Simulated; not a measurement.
# F2Pt, BLYP: a self-consistent calculation at fixed positions

Program: an electronic-structure code (development build), plane waves with its own PAW datasets. The system is an isolated atom, molecule or cluster in a periodic box.

## Input

Lengths are in Å, energies in eV and positions fractional. Keys for the starting density, mixing and convergence are left out.

```yaml
crystal:
  lattice:
    - [11.09365, 0.0, 0.0]
    - [0.0, 11.016179, 0.0]
    - [0.0, 0.0, 10.922794]
  atoms:
    - { symbol: F, position: [0.422919661, 0.425893831, 0.53354959] }
    - { symbol: Pt, position: [0.484515146, 0.570942401, 0.57046497] }
    - { symbol: F, position: [0.577080339, 0.574106169, 0.42953503] }
kpoints:
  mp_grid: { grid: [1, 1, 1], shift: [0.0, 0.0, 0.0] }
magnetization:
  spin_polarized: false
scf:
  occupations: { method: fermi_dirac, width: 0.0287 }
  lower_state_search: "off"
hamiltonian:
  pseudopotentials: { kind: paw }
  xc: blyp
basis:
  ecutwfc: 420
```

## Result

- Free energy: -14165.4957 eV per cell, -4721.8319 eV per atom (its zero depends on the PAW datasets)
- Energy extrapolated to zero smearing: -14165.4957 eV per cell
- Valence electrons: 32
- k-points at the start of the run: 1
- Spin: not polarised

Electrons near each atom are the smooth valence density's integral over a sphere (radii in Å: F 0.96, Pt 1.40). The spheres may overlap, only waves up to 11 Å⁻¹ are summed, and the values aren't ionic charges.

| Atom | Electrons |
|---|---|
| F 1 | 6.72 |
| Pt 2 | 17.20 |
| F 3 | 6.66 |

Long-wave Fourier components of the smooth valence density, as its integral over the cell times exp(-iG·r), in electrons:

| h k l | d, Å | Re | Im |
|---|---|---|---|
| 1 0 0 | 11.094 | -29.3 | -1.62 |
| 0 1 0 | 11.016 | -27.8 | 7.25 |
| 0 0 1 | 10.923 | -28.5 | 5.63 |
| 1 1 0 | 7.817 | 23.3 | -5.56 |
| 1 -1 0 | 7.817 | 27.6 | 8.30 |
| 1 0 1 | 7.783 | 28.7 | -3.85 |
| 1 0 -1 | 7.783 | 23.4 | 7.22 |
| 0 1 1 | 7.756 | 23.8 | -11.0 |
| 0 1 -1 | 7.756 | 25.8 | -1.19 |
| 1 1 1 | 6.357 | -21.8 | 9.79 |
| 1 1 -1 | 6.357 | -19.5 | -1.01 |
| 1 -1 1 | 6.357 | -28.1 | -3.03 |
| 1 -1 -1 | 6.357 | -21.3 | -11.5 |
| 2 0 0 | 5.547 | 22.1 | 2.87 |

This state isn't known to be the ground state.
